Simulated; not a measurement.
# Zr6Pt2Co, PBE: a self-consistent calculation at fixed positions

Program: an electronic-structure code (development build), plane waves with its own PAW datasets. The cell is a known structure type with other elements put in, then strained and with its atoms displaced. It was generated, and needn't be a real material.

## Input

Lengths are in Å, energies in eV and positions fractional. Keys for the starting density, mixing and convergence are left out.

```yaml
crystal:
  lattice:
    - [8.100037, 0.256274, -0.19014]
    - [-3.828079, 6.79659, 0.222843]
    - [-0.080665, 0.062592, 3.297526]
  atoms:
    - { symbol: Zr, position: [0.268922, 0.032639, 0.557863] }
    - { symbol: Zr, position: [0.727935, 0.738005, 0.559621] }
    - { symbol: Zr, position: [0.998598, 0.259811, 0.53427] }
    - { symbol: Pt, position: [0.357686, 0.655753, 0.50184] }
    - { symbol: Pt, position: [0.684056, 0.326982, 0.482246] }
    - { symbol: Co, position: [0.996169, 0.977201, 0.047179] }
    - { symbol: Zr, position: [0.631362, 0.026421, 0.971762] }
    - { symbol: Zr, position: [0.374131, 0.378463, 0.910444] }
    - { symbol: Zr, position: [0.004229, 0.58708, 0.041509] }
kpoints:
  mp_grid: { grid: [3, 3, 6], shift: [0.0, 0.5, 0.0] }
magnetization:
  spin_polarized: false
scf:
  occupations: { method: fermi_dirac }
  lower_state_search: "off"
hamiltonian:
  pseudopotentials: { kind: paw }
  xc: pbe
basis:
  ecutwfc: 420
```

## Result

- Free energy: -55278.4759 eV per cell, -6142.0529 eV per atom (its zero depends on the PAW datasets)
- Energy extrapolated to zero smearing: -55278.3004 eV per cell
- Valence electrons: 125
- k-points at the start of the run: 28
- Spin: not polarised

Electrons near each atom are the smooth valence density's integral over a sphere (radii in Å: Zr 1.40, Pt 1.40, Co 1.39). The spheres may overlap, only waves up to 11 Å⁻¹ are summed, and the values aren't ionic charges.

| Atom | Electrons |
|---|---|
| Zr 1 | 10.14 |
| Zr 2 | 10.06 |
| Zr 3 | 10.16 |
| Pt 4 | 16.99 |
| Pt 5 | 17.04 |
| Co 6 | 16.79 |
| Zr 7 | 10.06 |
| Zr 8 | 10.19 |
| Zr 9 | 9.96 |

Long-wave Fourier components of the smooth valence density, as its integral over the cell times exp(-iG·r), in electrons:

| h k l | d, Å | Re | Im |
|---|---|---|---|
| 1 0 0 | 7.182 | 2.97 | 2.63 |
| 0 1 0 | 6.910 | 1.77 | -4.26 |
| 1 -1 0 | 6.786 | 4.58 | 3.08 |
| 1 1 0 | 4.119 | 19.7 | 2.08 |
| 2 -1 0 | 4.040 | 18.2 | -11.3 |
| 1 -2 0 | 3.895 | 25.2 | -10.5 |
| 2 0 0 | 3.591 | 2.24 | 3.23 |
| 0 2 0 | 3.455 | 3.97 | -1.81 |
| 2 -2 0 | 3.393 | 5.55 | 0.10 |
| 0 0 1 | 3.293 | -11.2 | 4.02 |
| 1 -1 -1 | 3.036 | 14.3 | -6.15 |
| 1 0 -1 | 3.020 | 14.5 | 6.46 |
| 0 1 1 | 3.019 | 17.8 | 0.94 |
| 1 0 1 | 2.967 | 19.6 | -7.48 |

This state isn't known to be the ground state.
